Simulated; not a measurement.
# Ni2F2, PBE: a self-consistent calculation at fixed positions

Program: an electronic-structure code (development build), plane waves with its own PAW datasets. The cell is a known structure type with other elements put in, at an estimated volume. It was generated, and needn't be a real material.

## Input

Lengths are in Å, energies in eV and positions fractional. Keys for the starting density, mixing and convergence are left out.

```yaml
crystal:
  lattice:
    - [2.33809654, 1.71183548, 0.0]
    - [2.33809654, -1.71183548, 0.0]
    - [0.82849909, 0.0, -5.05457677]
  atoms:
    - { symbol: Ni, position: [0.5, 0.0, 0.0], spin: 2, spin_axis: [1.0, 0.0, 0.0] }
    - { symbol: Ni, position: [0.0, 0.5, 0.5], spin: 2, spin_axis: [1.0, 0.0, 0.0] }
    - { symbol: F, position: [0.4281, 0.5719, 0.75] }
    - { symbol: F, position: [0.5719, 0.4281, 0.25] }
kpoints:
  mp_grid: { grid: [7, 7, 4], shift: [0.0, 0.0, 0.0] }
magnetization:
  noncollinear: true
  spin_orbit: false
  spin_spiral: { q: [-0.28, -0.288, -0.372] }
scf:
  occupations: { method: fermi_dirac, width: 0.0261 }
hamiltonian:
  pseudopotentials: { kind: paw }
  xc: pbe
basis:
  ecutwfc: 420
```

## Result

- Free energy: -13292.5738 eV per cell, -3323.1434 eV per atom (its zero depends on the PAW datasets)
- Energy extrapolated to zero smearing: -13292.5737 eV per cell
- Valence electrons: 50
- k-points at the start of the run: 99
- Spin: spinor wavefunctions

Electrons near each atom are the smooth valence density's integral over a sphere (radii in Å: Ni 1.38, F 0.96). The spheres may overlap, only waves up to 11 Å⁻¹ are summed, and the values aren't ionic charges. The spin moments are the program's own, under a smooth weight round each atom that overlaps its neighbours', so an atom can show some of a neighbour's spin and they needn't add up to the total. Each is in the spiral's frame at its atom.

| Atom | Electrons | Spin moment (x, y, z), μB |
|---|---|---|
| Ni 1 | 17.92 | 0.91, 0.00, 0.00 |
| Ni 2 | 17.92 | 0.91, 0.00, 0.00 |
| F 3 | 6.79 | 0.13, 0.00, 0.00 |
| F 4 | 6.79 | 0.13, 0.00, 0.00 |

Long-wave Fourier components of the smooth valence density, as its integral over the cell times exp(-iG·r), in electrons:

| h k l | d, Å | Re | Im |
|---|---|---|---|
| 0 1 0 | 2.750 | -9.02 | 0.00 |
| 1 0 0 | 2.750 | -9.02 | 0.00 |
| 0 0 2 | 2.527 | 15.3 | 0.00 |
| 0 1 1 | 2.519 | 20.6 | 0.00 |
| 1 0 1 | 2.519 | -20.6 | 0.00 |
| 0 1 -1 | 2.323 | 27.6 | 0.00 |
| 1 0 -1 | 2.323 | -27.6 | 0.00 |
| 1 1 0 | 2.307 | -14.4 | 0.00 |
| 0 1 2 | 1.957 | 7.01 | 0.00 |
| 1 0 2 | 1.957 | 7.01 | 0.00 |
| 1 1 2 | 1.860 | -27.3 | 0.00 |
| 0 1 -2 | 1.777 | 6.38 | 0.00 |
| 1 0 -2 | 1.777 | 6.38 | 0.00 |
| 1 -1 0 | 1.712 | -14.2 | 0.00 |

This state isn't known to be the ground state.
